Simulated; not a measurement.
# MnBi2Te4, a composed functional: a self-consistent calculation at fixed positions

Program: an electronic-structure code (development build), plane waves with its own PAW datasets. The cell is a slab in vacuum. It was generated, and needn't be a real material.

## Input

Lengths are in Å, energies in eV and positions fractional. Keys for the starting density, mixing and convergence are left out.

```yaml
crystal:
  lattice:
    - [4.369976, 0.0, 0.0]
    - [0.324826, 13.998654, 0.0]
    - [0.0, 0.0, 15.790386]
  atoms:
    - { symbol: Mn, position: [0.912312, 0.017025, 0.041816] }
    - { symbol: Bi, position: [0.426026, 0.289981, 0.087267] }
    - { symbol: Bi, position: [0.398768, 0.717394, 0.028689] }
    - { symbol: Te, position: [0.373281, 0.436334, 0.226562] }
    - { symbol: Te, position: [0.891965, 0.639678, 0.137726] }
    - { symbol: Te, position: [0.322538, 0.876316, 0.143101] }
    - { symbol: Te, position: [0.912648, 0.175118, 0.18431] }
kpoints:
  mp_grid: { grid: [4, 2, 1], shift: [0.0, 0.0, 0.0] }
magnetization:
  spin_polarized: false
scf:
  occupations: { method: fermi_dirac, width: 0.0104 }
  lower_state_search: "off"
hamiltonian:
  pseudopotentials: { kind: paw }
  xc: { exchange: r2scan, correlation: pbesol }
basis:
  ecutwfc: 500
```

## Result

- Free energy: -56769.2851 eV per cell, -8109.8979 eV per atom (its zero depends on the PAW datasets)
- Energy extrapolated to zero smearing: -56769.2809 eV per cell
- Valence electrons: 109
- k-points at the start of the run: 6
- Spin: not polarised

Electrons near each atom are the smooth valence density's integral over a sphere (radii in Å: Mn 1.40, Bi 1.40, Te 1.40). The spheres may overlap, only waves up to 11 Å⁻¹ are summed, and the values aren't ionic charges.

| Atom | Electrons |
|---|---|
| Mn 1 | 13.71 |
| Bi 2 | 12.63 |
| Bi 3 | 12.73 |
| Te 4 | 13.91 |
| Te 5 | 13.98 |
| Te 6 | 13.98 |
| Te 7 | 13.94 |

Long-wave Fourier components of the smooth valence density, as its integral over the cell times exp(-iG·r), in electrons:

| h k l | d, Å | Re | Im |
|---|---|---|---|
| 0 0 1 | 15.790 | 69.3 | -68.2 |
| 0 1 0 | 13.999 | 1.88 | 1.61 |
| 0 1 1 | 10.475 | 3.21 | 13.5 |
| 0 1 -1 | 10.475 | 15.2 | 3.39 |
| 0 0 2 | 7.895 | 1.04 | -67.6 |
| 0 2 0 | 6.999 | -10.6 | -2.70 |
| 0 1 2 | 6.877 | 17.5 | 9.81 |
| 0 1 -2 | 6.877 | 13.0 | 19.9 |
| 0 2 1 | 6.399 | -9.55 | -1.79 |
| 0 2 -1 | 6.399 | -13.1 | -9.85 |
| 0 0 3 | 5.263 | -22.9 | -23.7 |
| 0 2 2 | 5.237 | -9.90 | 4.41 |
| 0 2 -2 | 5.237 | -3.86 | -18.6 |
| 0 1 3 | 4.927 | 16.4 | -7.78 |

This state isn't known to be the ground state.
